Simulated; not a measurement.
# As12W6, PBE: a self-consistent calculation at fixed positions

Program: an electronic-structure code (development build), plane waves with its own PAW datasets. The cell is a slab in vacuum. It was generated, and needn't be a real material.

## Input

Lengths are in Å, energies in eV and positions fractional. Keys for the starting density, mixing and convergence are left out.

```yaml
crystal:
  lattice:
    - [6.029888, 0.0, 0.0]
    - [0.161509, 5.197944, 0.0]
    - [0.0, 0.0, 17.753414]
  atoms:
    - { symbol: As, position: [0.268148, 0.878031, 0.133897] }
    - { symbol: As, position: [0.371934, 0.86353, 0.322517] }
    - { symbol: As, position: [0.636784, 0.890796, 0.495384] }
    - { symbol: As, position: [0.963846, 0.362056, 0.171311] }
    - { symbol: As, position: [0.146912, 0.392398, 0.328] }
    - { symbol: As, position: [0.296564, 0.399736, 0.510791] }
    - { symbol: As, position: [0.491299, 0.208671, 0.121293] }
    - { symbol: As, position: [0.664567, 0.207485, 0.286064] }
    - { symbol: As, position: [0.842235, 0.220014, 0.482846] }
    - { symbol: As, position: [0.621681, 0.717469, 0.009872] }
    - { symbol: As, position: [0.74495, 0.691648, 0.189668] }
    - { symbol: As, position: [0.904791, 0.699394, 0.365123] }
    - { symbol: W, position: [0.865689, 0.977118, 0.081168] }
    - { symbol: W, position: [0.011705, 0.007918, 0.266774] }
    - { symbol: W, position: [0.185547, 0.965107, 0.433576] }
    - { symbol: W, position: [0.246658, 0.480236, 0.046689] }
    - { symbol: W, position: [0.387702, 0.512108, 0.242908] }
    - { symbol: W, position: [0.544514, 0.55033, 0.399038] }
kpoints:
  mp_grid: { grid: [3, 4, 1], shift: [0.5, 0.0, 0.0] }
magnetization:
  spin_polarized: false
scf:
  occupations: { method: fermi_dirac }
  lower_state_search: "off"
hamiltonian:
  pseudopotentials: { kind: paw }
  xc: pbe
basis:
  ecutwfc: 420
```

## Result

- Free energy: -120568.3439 eV per cell, -6698.2413 eV per atom (its zero depends on the PAW datasets)
- Energy extrapolated to zero smearing: -120568.1319 eV per cell
- Valence electrons: 264
- k-points at the start of the run: 7
- Spin: not polarised

Electrons near each atom are the smooth valence density's integral over a sphere (radii in Å: As 1.40, W 1.40). The spheres may overlap, only waves up to 11 Å⁻¹ are summed, and the values aren't ionic charges.

| Atom | Electrons |
|---|---|
| As 1 | 14.39 |
| As 2 | 15.04 |
| As 3 | 14.23 |
| As 4 | 14.51 |
| As 5 | 14.89 |
| As 6 | 13.84 |
| As 7 | 14.50 |
| As 8 | 14.52 |
| As 9 | 14.27 |
| As 10 | 14.00 |
| As 11 | 14.54 |
| As 12 | 14.70 |
| W 13 | 12.38 |
| W 14 | 12.82 |
| W 15 | 12.45 |
| W 16 | 12.19 |
| W 17 | 13.00 |
| W 18 | 12.66 |

Long-wave Fourier components of the smooth valence density, as the integral over the cell of the density times exp(-iG·r), in electrons:

| h k l | d, Å | Re | Im |
|---|---|---|---|
| 0 0 1 | 17.753 | -22.4 | -153 |
| 0 0 2 | 8.877 | 10.5 | -1.11 |
| 1 0 0 | 6.027 | -10.1 | 0.02 |
| 0 0 3 | 5.918 | -14.9 | -29.4 |
| 1 0 1 | 5.707 | -7.81 | -0.10 |
| 1 0 -1 | 5.707 | -0.75 | 5.95 |
| 0 1 0 | 5.198 | -2.92 | 7.18 |
| 0 1 1 | 4.989 | 0.55 | 12.7 |
| 0 1 -1 | 4.989 | -5.72 | 8.63 |
| 1 0 2 | 4.986 | -11.0 | 8.75 |
| 1 0 -2 | 4.986 | -17.3 | 1.57 |
| 0 1 2 | 4.486 | -7.03 | 0.50 |
| 0 1 -2 | 4.486 | 17.0 | 11.1 |
| 0 0 4 | 4.438 | 15.6 | -15.6 |

This state isn't known to be the ground state.
